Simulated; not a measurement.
# HSnGaCa, r2SCAN: a self-consistent calculation at fixed positions

Program: an electronic-structure code (development build), plane waves with its own PAW datasets. The cell matches entry 4124019 of the Crystallography Open Database, at 1.022 times its volume per atom.

## Input

Lengths are in Å, energies in eV and positions fractional. Keys for the starting density, mixing and convergence are left out.

```yaml
crystal:
  lattice:
    - [2.208676, 3.825534, 0.0]
    - [-2.208676, 3.825534, 0.0]
    - [0.0, 0.0, 5.004324]
  atoms:
    - { symbol: H, position: [0.6667, 0.6666, 0.964] }
    - { symbol: Sn, position: [0.3333, 0.3334, 0.4465] }
    - { symbol: Ga, position: [0.6667, 0.6666, 0.6164] }
    - { symbol: Ca, position: [0.0, 0.0, 0.0] }
kpoints:
  mp_grid: { grid: [5, 5, 4], shift: [0.0, 0.0, 0.5] }
magnetization:
  spin_polarized: false
scf:
  occupations: { method: gaussian, width: 0.1556 }
  lower_state_search: "off"
hamiltonian:
  pseudopotentials: { kind: paw }
  xc: r2scan
basis:
  ecutwfc: 500
```

## Result

- Free energy: -11668.3141 eV per cell, -2917.0785 eV per atom (its zero depends on the PAW datasets)
- Energy extrapolated to zero smearing: -11668.3141 eV per cell
- Valence electrons: 38
- k-points at the start of the run: 30
- Spin: not polarised

Electrons near each atom are the smooth valence density's integral over a sphere (radii in Å: H 0.66, Sn 1.40, Ga 1.40, Ca 1.40). The spheres may overlap, only waves up to 11 Å⁻¹ are summed, and the values aren't ionic charges.

| Atom | Electrons |
|---|---|
| H 1 | 0.65 |
| Sn 2 | 12.38 |
| Ga 3 | 12.18 |
| Ca 4 | 8.34 |

Long-wave Fourier components of the smooth valence density, as its integral over the cell times exp(-iG·r), in electrons:

| h k l | d, Å | Re | Im |
|---|---|---|---|
| 0 0 1 | 5.004 | -10.4 | 3.95 |
| 0 1 0 | 3.825 | -3.89 | 1.01 |
| 1 0 0 | 3.825 | -3.88 | 1.01 |
| 1 1 0 | 3.825 | -3.88 | -1.01 |
| 0 1 1 | 3.039 | 4.73 | -0.31 |
| 0 1 -1 | 3.039 | 20.4 | 3.18 |
| 1 0 1 | 3.039 | 4.72 | -0.30 |
| 1 0 -1 | 3.039 | 20.4 | 3.18 |
| 1 1 1 | 3.039 | 20.4 | -3.18 |
| 1 1 -1 | 3.039 | 4.72 | 0.30 |
| 0 0 2 | 2.502 | 11.5 | -3.65 |
| 1 -1 0 | 2.209 | 17.9 | 0.00 |
| 1 2 0 | 2.209 | 17.9 | 0.00 |
| 2 1 0 | 2.209 | 17.9 | 0.00 |

This state isn't known to be the ground state.
